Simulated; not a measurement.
# Ni2Se2Ag, r2SCAN: a self-consistent calculation at fixed positions

Program: an electronic-structure code (development build), plane waves with its own PAW datasets. The cell is a known structure type with other elements put in, then strained and with its atoms displaced. It was generated, and needn't be a real material.

## Input

Lengths are in Å, energies in eV and positions fractional. Keys for the starting density, mixing and convergence are left out.

```yaml
crystal:
  lattice:
    - [-0.011135, 3.798716, 0.07396]
    - [3.657485, -0.011135, 0.034548]
    - [1.765003, 1.769257, -6.52819]
  atoms:
    - { symbol: Ni, position: [0.795623, 0.230485, 0.473637] }
    - { symbol: Ni, position: [0.246639, 0.71006, 0.496463] }
    - { symbol: Se, position: [0.296228, 0.312608, 0.30522] }
    - { symbol: Se, position: [0.717812, 0.643807, 0.70055] }
    - { symbol: Ag, position: [0.061446, 0.033737, 0.04106] }
kpoints:
  mp_grid: { grid: [5, 5, 3], shift: [0.5, 0.0, 0.0] }
magnetization:
  spin_polarized: false
scf:
  occupations: { method: cold, width: 0.0867 }
  lower_state_search: "off"
hamiltonian:
  pseudopotentials: { kind: paw }
  xc: r2scan
basis:
  ecutwfc: 500
```

## Result

- Free energy: -30249.7373 eV per cell, -6049.9475 eV per atom (its zero depends on the PAW datasets)
- Energy extrapolated to zero smearing: -30249.7361 eV per cell
- Valence electrons: 87
- k-points at the start of the run: 38
- Spin: not polarised

Electrons near each atom are the smooth valence density's integral over a sphere (radii in Å: Ni 1.38, Se 1.40, Ag 1.40). The spheres may overlap, only waves up to 11 Å⁻¹ are summed, and the values aren't ionic charges.

| Atom | Electrons |
|---|---|
| Ni 1 | 18.42 |
| Ni 2 | 18.30 |
| Se 3 | 15.84 |
| Se 4 | 15.28 |
| Ag 5 | 17.86 |

Long-wave Fourier components of the smooth valence density, as its integral over the cell times exp(-iG·r), in electrons:

| h k l | d, Å | Re | Im |
|---|---|---|---|
| 0 0 1 | 6.578 | -26.2 | -7.36 |
| 1 0 0 | 3.686 | 11.9 | -5.73 |
| 1 0 1 | 3.611 | -11.4 | -7.18 |
| 0 1 0 | 3.540 | -0.11 | -4.96 |
| 0 1 1 | 3.507 | -3.21 | -8.26 |
| 0 0 2 | 3.289 | 21.1 | -0.73 |
| 1 0 -1 | 2.927 | 27.6 | -0.77 |
| 0 1 -1 | 2.834 | 35.9 | 4.05 |
| 1 0 2 | 2.817 | 24.1 | -10.8 |
| 0 1 2 | 2.783 | 29.9 | -5.30 |
| 1 -1 0 | 2.642 | 5.95 | 2.59 |
| 1 1 1 | 2.625 | 0.21 | -11.0 |
| 1 1 0 | 2.473 | 19.4 | -6.06 |
| 1 -1 -1 | 2.463 | 22.1 | -7.06 |

This state isn't known to be the ground state.
